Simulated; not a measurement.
# Sb4Re4La2, PBE: a self-consistent calculation at fixed positions

Program: an electronic-structure code (development build), plane waves with its own PAW datasets. The cell is a known structure type with other elements put in, then strained and with its atoms displaced. It was generated, and needn't be a real material.

## Input

Lengths are in Å, energies in eV and positions fractional. Keys for the starting density, mixing and convergence are left out.

```yaml
crystal:
  lattice:
    - [-0.008412, 4.466918, -0.005862]
    - [4.529734, -0.008596, -0.013976]
    - [2.295368, 2.244037, -11.262733]
  atoms:
    - { symbol: Sb, position: [0.606205, 0.352041, 0.284808] }
    - { symbol: Sb, position: [0.377399, 0.642195, 0.713041] }
    - { symbol: Re, position: [0.9677, 0.713265, 0.573237] }
    - { symbol: Re, position: [0.041906, 0.293304, 0.422212] }
    - { symbol: Re, position: [0.45697, 0.218457, 0.574537] }
    - { symbol: Re, position: [0.541839, 0.789252, 0.419097] }
    - { symbol: La, position: [0.167863, 0.902385, 0.174364] }
    - { symbol: La, position: [0.837708, 0.089451, 0.828882] }
    - { symbol: Sb, position: [0.718415, 0.467181, 0.067876] }
    - { symbol: Sb, position: [0.278537, 0.527279, 0.931509] }
kpoints:
  mp_grid: { grid: [4, 4, 2], shift: [0.0, 0.5, 0.0] }
magnetization:
  spin_polarized: false
scf:
  occupations: { method: fermi_dirac }
  lower_state_search: "off"
hamiltonian:
  pseudopotentials: { kind: paw }
  xc: pbe
basis:
  ecutwfc: 420
```

## Result

- Free energy: -81908.7286 eV per cell, -8190.8729 eV per atom (its zero depends on the PAW datasets)
- Energy extrapolated to zero smearing: -81908.6333 eV per cell
- Valence electrons: 142
- k-points at the start of the run: 16
- Spin: not polarised

Electrons near each atom are the smooth valence density's integral over a sphere (radii in Å: Sb 1.40, Re 1.40, La 1.40). The spheres may overlap, only waves up to 11 Å⁻¹ are summed, and the values aren't ionic charges.

| Atom | Electrons |
|---|---|
| Sb 1 | 13.56 |
| Sb 2 | 13.52 |
| Re 3 | 13.46 |
| Re 4 | 13.48 |
| Re 5 | 13.47 |
| Re 6 | 13.49 |
| La 7 | 8.23 |
| La 8 | 8.22 |
| Sb 9 | 13.53 |
| Sb 10 | 13.52 |

Long-wave Fourier components of the smooth valence density, as its integral over the cell times exp(-iG·r), in electrons:

| h k l | d, Å | Re | Im |
|---|---|---|---|
| 0 0 1 | 11.253 | -21.7 | -0.96 |
| 0 0 2 | 5.626 | 13.4 | 0.92 |
| 0 1 1 | 4.446 | -24.2 | -0.61 |
| 0 1 0 | 4.435 | -26.1 | -0.36 |
| 1 0 1 | 4.384 | 17.0 | 2.19 |
| 1 0 0 | 4.379 | -14.5 | -1.78 |
| 0 1 2 | 3.888 | 1.19 | 0.12 |
| 0 1 -1 | 3.867 | 0.86 | 0.03 |
| 1 0 2 | 3.842 | 10.1 | 0.44 |
| 1 0 -1 | 3.833 | -11.7 | -0.17 |
| 0 0 3 | 3.751 | 2.98 | 0.39 |
| 0 1 3 | 3.203 | -11.5 | 0.25 |
| 1 -1 0 | 3.187 | -1.14 | 0.02 |
| 0 1 -2 | 3.183 | -13.5 | -0.74 |

This state isn't known to be the ground state.
